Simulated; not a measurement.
# Au2Si2Ce, PBE +U: a self-consistent calculation at fixed positions

Program: an electronic-structure code (development build), plane waves with its own PAW datasets. The cell is strained, with displaced atoms. It was generated, and needn't be a real material.

## Input

Lengths are in Å, energies in eV and positions fractional. Keys for the starting density, mixing and convergence are left out.

```yaml
crystal:
  lattice:
    - [0.074111, 4.586193, 0.034256]
    - [4.218802, 0.074111, 0.03669]
    - [2.103032, 2.289609, -5.118954]
  atoms:
    - { symbol: Au, position: [0.771209, 0.274083, 0.488415] }
    - { symbol: Au, position: [0.196403, 0.679554, 0.553838] }
    - { symbol: Si, position: [0.428837, 0.428295, 0.21183] }
    - { symbol: Si, position: [0.591961, 0.618588, 0.804968] }
    - { symbol: Ce, position: [0.940439, 0.024004, 0.987434] }
kpoints:
  mp_grid: { grid: [4, 5, 4], shift: [0.5, 0.0, 0.0] }
magnetization:
  spin_polarized: true
scf:
  occupations: { method: fermi_dirac, width: 0.0532 }
hamiltonian:
  pseudopotentials: { kind: paw }
  xc: pbe
  hubbard:
    projectors: all-electron-ortho-atomic
    sites: [{ species: Ce, l: f, u_eff: 6.1 }]
basis:
  ecutwfc: 420
```

## Result

- Free energy: -34147.0236 eV per cell, -6829.4047 eV per atom (its zero depends on the PAW datasets)
- Energy extrapolated to zero smearing: -34147.0139 eV per cell
- Valence electrons: 58
- k-points at the start of the run: 40
- Spin: collinear
- Total spin moment of the cell: about 1.0 μB

Electrons near each atom are the smooth valence density's integral over a sphere (radii in Å: Au 1.40, Si 1.40, Ce 1.40). The spheres may overlap, only waves up to 11 Å⁻¹ are summed, and the values aren't ionic charges. The spin moments are the program's own, from other spheres that don't overlap.

| Atom | Electrons | Spin moment, μB |
|---|---|---|
| Au 1 | 17.92 | 0.00 |
| Au 2 | 17.97 | 0.00 |
| Si 3 | 3.62 | 0.00 |
| Si 4 | 3.64 | 0.00 |
| Ce 5 | 9.33 | 0.98 |

Eigenvalues of the Hubbard occupation matrices (spin up; spin down):

- Ce 5 4f: 0.00 0.01 0.01 0.01 0.01 0.01 0.99; 0.00 0.00 0.01 0.01 0.01 0.01 0.01

Long-wave Fourier components of the smooth valence density, as the integral over the cell of the density times exp(-iG·r), in electrons:

| h k l | d, Å | Re | Im |
|---|---|---|---|
| 0 0 1 | 5.153 | -21.1 | 4.72 |
| 1 0 0 | 4.212 | 9.69 | 3.58 |
| 1 0 1 | 4.165 | 2.42 | 3.51 |
| 0 1 0 | 3.926 | -4.84 | -1.76 |
| 0 1 1 | 3.880 | 6.14 | 0.16 |
| 1 1 1 | 3.156 | -16.0 | -1.85 |
| 1 -1 0 | 3.053 | -17.5 | 3.58 |
| 1 0 -1 | 2.769 | -5.01 | -1.02 |
| 1 0 2 | 2.730 | 0.14 | 2.49 |
| 1 1 0 | 2.719 | 22.2 | 5.18 |
| 0 1 -1 | 2.686 | 13.6 | 1.94 |
| 1 1 2 | 2.665 | 24.3 | 0.90 |
| 0 1 2 | 2.642 | 6.30 | -0.34 |
| 1 -1 1 | 2.629 | 22.7 | -1.51 |

This state isn't known to be the ground state. An open f shell has many self-consistent states, and a run often ends in a higher one.
